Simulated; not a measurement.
# Cr2SO2, r2SCAN +U: a self-consistent calculation at fixed positions

Program: an electronic-structure code (development build), plane waves with its own PAW datasets. The cell is a known structure type with other elements put in, then strained and with its atoms displaced. It was generated, and needn't be a real material.

## Input

Lengths are in Å, energies in eV and positions fractional. Keys for the starting density, mixing and convergence are left out.

```yaml
crystal:
  lattice:
    - [1.74198, 3.063212, -0.032853]
    - [-1.735619, 3.059539, -0.019803]
    - [-0.02256, -0.052557, 6.009416]
  atoms:
    - { symbol: Cr, position: [0.321513, 0.345109, 0.303453] }
    - { symbol: Cr, position: [0.668183, 0.672108, 0.711044] }
    - { symbol: S, position: [0.007792, 0.996539, 0.001332] }
    - { symbol: O, position: [0.345991, 0.334486, 0.658577] }
    - { symbol: O, position: [0.660021, 0.669934, 0.374342] }
kpoints:
  mp_grid: { grid: [6, 6, 3], shift: [0.0, 0.5, 0.0] }
magnetization:
  spin_polarized: true
scf:
  occupations: { method: fermi_dirac, width: 0.1087 }
hamiltonian:
  pseudopotentials: { kind: paw }
  xc: r2scan
  hubbard:
    projectors: all-electron-ortho-atomic
    sites: [{ species: Cr, l: d, u: 7.16, j: 0.98 }]
basis:
  ecutwfc: 500
```

## Result

- Free energy: -8804.1973 eV per cell, -1760.8395 eV per atom (its zero depends on the PAW datasets)
- Energy extrapolated to zero smearing: -8804.1698 eV per cell
- Valence electrons: 46
- k-points at the start of the run: 54
- Spin: collinear
- Total spin moment of the cell: about 6.0 μB

Electrons near each atom are the smooth valence density's integral over a sphere (radii in Å: Cr 1.40, S 1.32, O 0.95). The spheres may overlap, only waves up to 11 Å⁻¹ are summed, and the values aren't ionic charges. The spin moments are the program's own, from other spheres that don't overlap.

| Atom | Electrons | Spin moment, μB |
|---|---|---|
| Cr 1 | 13.20 | 2.98 |
| Cr 2 | 13.38 | 2.90 |
| S 3 | 5.31 | -0.57 |
| O 4 | 5.74 | -0.29 |
| O 5 | 5.76 | -0.24 |

Long-wave Fourier components of the smooth valence density, as its integral over the cell times exp(-iG·r), in electrons:

| h k l | d, Å | Re | Im |
|---|---|---|---|
| 0 0 1 | 6.009 | -9.14 | 1.00 |
| 1 1 0 | 3.061 | -11.2 | 0.26 |
| 1 0 0 | 3.026 | -11.0 | -0.31 |
| 0 1 0 | 3.021 | -11.5 | 0.66 |
| 0 0 2 | 3.004 | -14.7 | 1.78 |
| 1 1 -1 | 2.747 | -1.13 | 0.27 |
| 1 0 -1 | 2.719 | 16.6 | 1.02 |
| 1 1 1 | 2.709 | 15.5 | -0.73 |
| 0 1 -1 | 2.701 | 15.8 | -0.36 |
| 0 1 1 | 2.697 | -1.12 | 0.21 |
| 1 0 1 | 2.687 | -1.90 | -0.98 |
| 1 1 -2 | 2.163 | 9.06 | -0.01 |
| 1 0 -2 | 2.148 | 5.73 | 0.97 |
| 0 1 -2 | 2.132 | 6.66 | 1.23 |

This state isn't known to be the ground state.
